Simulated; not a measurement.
# AsICa2La2Au2Ge2, r2SCAN: a self-consistent calculation at fixed positions

Program: an electronic-structure code (development build), plane waves with its own PAW datasets. The cell is a stack of two films. It was generated, and needn't be a real material.

## Input

Lengths are in Å, energies in eV and positions fractional. Keys for the starting density, mixing and convergence are left out.

```yaml
crystal:
  lattice:
    - [10.393264, 0.056031, -0.072598]
    - [-0.023932, -4.472692, 0.139218]
    - [-0.042928, -0.192752, 6.214962]
  atoms:
    - { symbol: As, position: [0.233363, 0.502809, 0.209744] }
    - { symbol: I, position: [0.739591, 0.487426, 0.231509] }
    - { symbol: Ca, position: [0.456913, 0.48512, 0.15884] }
    - { symbol: Ca, position: [0.003708, 0.47384, 0.256235] }
    - { symbol: La, position: [0.399436, 0.972082, 0.5518] }
    - { symbol: La, position: [0.899458, 0.976748, 0.559995] }
    - { symbol: Au, position: [0.640757, 0.478487, 0.70375] }
    - { symbol: Au, position: [0.144463, 0.976002, 0.888447] }
    - { symbol: Ge, position: [0.180879, 0.499299, 0.702989] }
    - { symbol: Ge, position: [0.661215, 0.959403, 0.884206] }
kpoints:
  mp_grid: { grid: [2, 4, 3], shift: [0.0, 0.0, 0.5] }
magnetization:
  spin_polarized: false
scf:
  occupations: { method: fermi_dirac }
  lower_state_search: "off"
hamiltonian:
  pseudopotentials: { kind: paw }
  xc: r2scan
basis:
  ecutwfc: 500
```

## Result

- Free energy: -63499.2014 eV per cell, -6349.9201 eV per atom (its zero depends on the PAW datasets)
- Energy extrapolated to zero smearing: -63499.1005 eV per cell
- Valence electrons: 140
- k-points at the start of the run: 14
- Spin: not polarised

Electrons near each atom are the smooth valence density's integral over a sphere (radii in Å: As 1.40, I 1.40, Ca 1.40, La 1.40, Au 1.40, Ge 1.40). The spheres may overlap, only waves up to 11 Å⁻¹ are summed, and the values aren't ionic charges.

| Atom | Electrons |
|---|---|
| As 1 | 14.30 |
| I 2 | 15.21 |
| Ca 3 | 8.68 |
| Ca 4 | 8.76 |
| La 5 | 8.10 |
| La 6 | 8.19 |
| Au 7 | 17.93 |
| Au 8 | 17.87 |
| Ge 9 | 12.84 |
| Ge 10 | 12.94 |

Long-wave Fourier components of the smooth valence density, as its integral over the cell times exp(-iG·r), in electrons:

| h k l | d, Å | Re | Im |
|---|---|---|---|
| 1 0 0 | 10.392 | -0.96 | -2.07 |
| 0 0 1 | 6.205 | 7.62 | 10.1 |
| 1 0 -1 | 5.360 | 1.09 | -0.54 |
| 1 0 1 | 5.297 | -0.91 | -9.46 |
| 2 0 0 | 5.196 | -27.9 | -38.3 |
| 0 1 0 | 4.466 | -27.6 | 2.50 |
| 1 -1 0 | 4.118 | 5.01 | -1.92 |
| 1 1 0 | 4.088 | 8.80 | -0.95 |
| 2 0 -1 | 4.010 | -40.2 | -18.9 |
| 2 0 1 | 3.958 | 24.0 | -22.8 |
| 0 1 1 | 3.736 | 3.75 | 33.2 |
| 1 -1 -1 | 3.535 | 1.58 | -6.27 |
| 0 1 -1 | 3.523 | 12.2 | -27.6 |
| 1 1 1 | 3.498 | 4.53 | 8.12 |

This state isn't known to be the ground state.
